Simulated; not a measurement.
# MnO2Ni, CAM-B3LYP: a self-consistent calculation at fixed positions

Program: an electronic-structure code (development build), plane waves with its own PAW datasets. The cell is a known structure type with other elements put in, at an estimated volume. It was generated, and needn't be a real material.

## Input

Lengths are in Å, energies in eV and positions fractional. Keys for the starting density, mixing and convergence are left out.

```yaml
crystal:
  lattice:
    - [0.0, -1.45776051, 2.4236691]
    - [0.68661947, -1.28592193, -2.4236691]
    - [5.13845365, 1.28592193, 2.4236691]
  atoms:
    - { symbol: Mn, position: [0.5, 0.5, 0.5], spin: 4.5 }
    - { symbol: O, position: [0.88, 0.12, 0.36] }
    - { symbol: O, position: [0.12, 0.88, 0.64] }
    - { symbol: Ni, position: [0.0, 0.0, 0.0], spin: 2.0 }
kpoints:
  mp_grid: { grid: [7, 7, 3], shift: [0, 0, 0] }
magnetization:
  spin_polarized: true
scf:
  occupations: { method: fermi_dirac }
hamiltonian:
  pseudopotentials: { kind: paw }
  xc: cam_b3lyp
basis:
  ecutwfc: 420
```

## Result

- Free energy: -10889.3805 eV per cell, -2722.3451 eV per atom (its zero depends on the PAW datasets)
- Energy extrapolated to zero smearing: -10889.3805 eV per cell
- Valence electrons: 45
- k-points at the start of the run: 44
- Spin: collinear
- Total spin moment of the cell: about 3.0 μB

Electrons near each atom are the smooth valence density's integral over a sphere (radii in Å: Mn 1.40, O 0.95, Ni 1.38). The spheres may overlap, only waves up to 11 Å⁻¹ are summed, and the values aren't ionic charges. The spin moments are the program's own, from other spheres that don't overlap.

| Atom | Electrons | Spin moment, μB |
|---|---|---|
| Mn 1 | 17.15 | 1.95 |
| O 2 | 5.99 | 0.02 |
| O 3 | 5.99 | 0.02 |
| Ni 4 | 17.45 | 0.77 |

Long-wave Fourier components of the smooth valence density, as its integral over the cell times exp(-iG·r), in electrons:

| h k l | d, Å | Re | Im |
|---|---|---|---|
| 0 0 1 | 5.591 | -3.71 | 0.00 |
| 0 0 2 | 2.796 | 21.4 | 0.00 |
| 1 -1 1 | 2.424 | 8.75 | 0.00 |
| 0 1 0 | 2.424 | 8.76 | 0.00 |
| 1 0 0 | 2.424 | 8.76 | 0.00 |
| 0 1 -1 | 2.351 | 21.0 | 0.00 |
| 1 0 1 | 2.351 | 21.0 | 0.00 |
| 1 -1 0 | 2.351 | 21.0 | 0.00 |
| 0 1 1 | 2.115 | 12.4 | 0.00 |
| 1 -1 2 | 2.115 | 12.4 | 0.00 |
| 1 0 -1 | 2.115 | 12.4 | 0.00 |
| 0 1 -2 | 1.978 | -1.78 | 0.00 |
| 1 0 2 | 1.978 | -1.78 | 0.00 |
| 1 -1 -1 | 1.978 | -1.78 | 0.00 |

This state isn't known to be the ground state.
